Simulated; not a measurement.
# YbGe2Al2, a composed functional: a self-consistent calculation at fixed positions

Program: an electronic-structure code (development build), plane waves with its own PAW datasets. The cell matches entry 1519095 of the Crystallography Open Database, at 0.964 times its volume per atom.

## Input

Lengths are in Å, energies in eV and positions fractional. Keys for the starting density, mixing and convergence are left out.

```yaml
crystal:
  lattice:
    - [4.12778315, 0.0, 0.0]
    - [-2.06389157, 3.57476491, 0.0]
    - [0.0, 0.0, 6.98236398]
  atoms:
    - { symbol: Yb, position: [0.0, 0.0, 0.0] }
    - { symbol: Ge, position: [0.33333, 0.66667, 0.2585] }
    - { symbol: Ge, position: [0.66667, 0.33333, 0.7415] }
    - { symbol: Al, position: [0.33333, 0.66667, 0.6323] }
    - { symbol: Al, position: [0.66667, 0.33333, 0.3677] }
kpoints:
  mp_grid: { grid: [5, 5, 3], shift: [0.0, 0.0, 0.5] }
magnetization:
  spin_polarized: false
scf:
  occupations: { method: fermi_dirac }
  lower_state_search: "off"
hamiltonian:
  pseudopotentials: { kind: paw }
  xc: { exchange: { rpbe: 0.85, pbe: 0.15 }, correlation: pbe }
basis:
  ecutwfc: 420
```

## Result

- Free energy: -23486.8897 eV per cell, -4697.3779 eV per atom (its zero depends on the PAW datasets)
- Energy extrapolated to zero smearing: -23486.8342 eV per cell
- Valence electrons: 58
- k-points at the start of the run: 12
- Spin: not polarised

Electrons near each atom are the smooth valence density's integral over a sphere (radii in Å: Yb 1.40, Ge 1.40, Al 1.40). The spheres may overlap, only waves up to 11 Å⁻¹ are summed, and the values aren't ionic charges.

| Atom | Electrons |
|---|---|
| Yb 1 | 22.03 |
| Ge 2 | 13.26 |
| Ge 3 | 13.26 |
| Al 4 | 2.23 |
| Al 5 | 2.23 |

Long-wave Fourier components of the smooth valence density, as its integral over the cell times exp(-iG·r), in electrons:

| h k l | d, Å | Re | Im |
|---|---|---|---|
| 0 0 1 | 6.982 | 17.6 | 0.00 |
| 0 1 0 | 3.575 | 6.44 | 0.00 |
| 1 -1 0 | 3.575 | 6.44 | 0.00 |
| 1 0 0 | 3.575 | 6.44 | 0.00 |
| 0 0 2 | 3.491 | -3.37 | 0.00 |
| 0 1 1 | 3.182 | 34.5 | 0.00 |
| 0 1 -1 | 3.182 | 1.31 | 0.00 |
| 1 -1 1 | 3.182 | 34.5 | 0.00 |
| 1 -1 -1 | 3.182 | 1.31 | 0.00 |
| 1 0 1 | 3.182 | 1.31 | 0.00 |
| 1 0 -1 | 3.182 | 34.5 | 0.00 |
| 0 1 2 | 2.498 | 21.7 | 0.00 |
| 0 1 -2 | 2.498 | 24.6 | 0.00 |
| 1 0 2 | 2.498 | 24.6 | 0.00 |

This state isn't known to be the ground state.
